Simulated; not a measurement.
# Au3Sc, PBEsol: a self-consistent calculation at fixed positions

Program: an electronic-structure code (development build), plane waves with its own PAW datasets. The cell is a known structure type with other elements put in, at an estimated volume. It was generated, and needn't be a real material.

## Input

Lengths are in Å, energies in eV and positions fractional. Keys for the starting density, mixing and convergence are left out.

```yaml
crystal:
  lattice:
    - [4.116133, 0.0, 0.0]
    - [0.0, 4.116133, 0.0]
    - [0.0, 0.0, 4.116133]
  atoms:
    - { symbol: Au, position: [0.0, 0.5, 0.5] }
    - { symbol: Au, position: [0.5, 0.0, 0.5] }
    - { symbol: Au, position: [0.5, 0.5, 0.0] }
    - { symbol: Sc, position: [0.0, 0.0, 0.0] }
kpoints:
  mp_grid: { grid: [5, 5, 5], shift: [0.5, 0.5, 0.5] }
magnetization:
  spin_polarized: false
scf:
  occupations: { method: fermi_dirac }
  lower_state_search: "off"
hamiltonian:
  pseudopotentials: { kind: paw }
  xc: pbesol
basis:
  ecutwfc: 420
```

## Result

- Free energy: -41134.6314 eV per cell, -10283.6579 eV per atom (its zero depends on the PAW datasets)
- Energy extrapolated to zero smearing: -41134.5671 eV per cell
- Valence electrons: 68
- k-points at the start of the run: 10
- Spin: not polarised

Electrons near each atom are the smooth valence density's integral over a sphere (radii in Å: Au 1.40, Sc 1.40). The spheres may overlap, only waves up to 11 Å⁻¹ are summed, and the values aren't ionic charges.

| Atom | Electrons |
|---|---|
| Au 1 | 17.93 |
| Au 2 | 17.93 |
| Au 3 | 17.93 |
| Sc 4 | 9.57 |

Long-wave Fourier components of the smooth valence density, as the integral over the cell of the density times exp(-iG·r), in electrons:

| h k l | d, Å | Re | Im |
|---|---|---|---|
| 0 0 1 | 4.116 | -6.69 | 0.00 |
| 0 1 0 | 4.116 | -6.69 | 0.00 |
| 1 0 0 | 4.116 | -6.69 | 0.00 |
| 0 1 1 | 2.910 | -5.28 | 0.00 |
| 0 1 -1 | 2.910 | -5.28 | 0.00 |
| 1 0 1 | 2.910 | -5.28 | 0.00 |
| 1 0 -1 | 2.910 | -5.28 | 0.00 |
| 1 1 0 | 2.910 | -5.28 | 0.00 |
| 1 -1 0 | 2.910 | -5.28 | 0.00 |
| 1 1 1 | 2.377 | 32.2 | 0.00 |
| 1 1 -1 | 2.377 | 32.2 | 0.00 |
| 1 -1 1 | 2.377 | 32.2 | 0.00 |
| 1 -1 -1 | 2.377 | 32.2 | 0.00 |
| 0 0 2 | 2.058 | 26.3 | 0.00 |

This state isn't known to be the ground state.
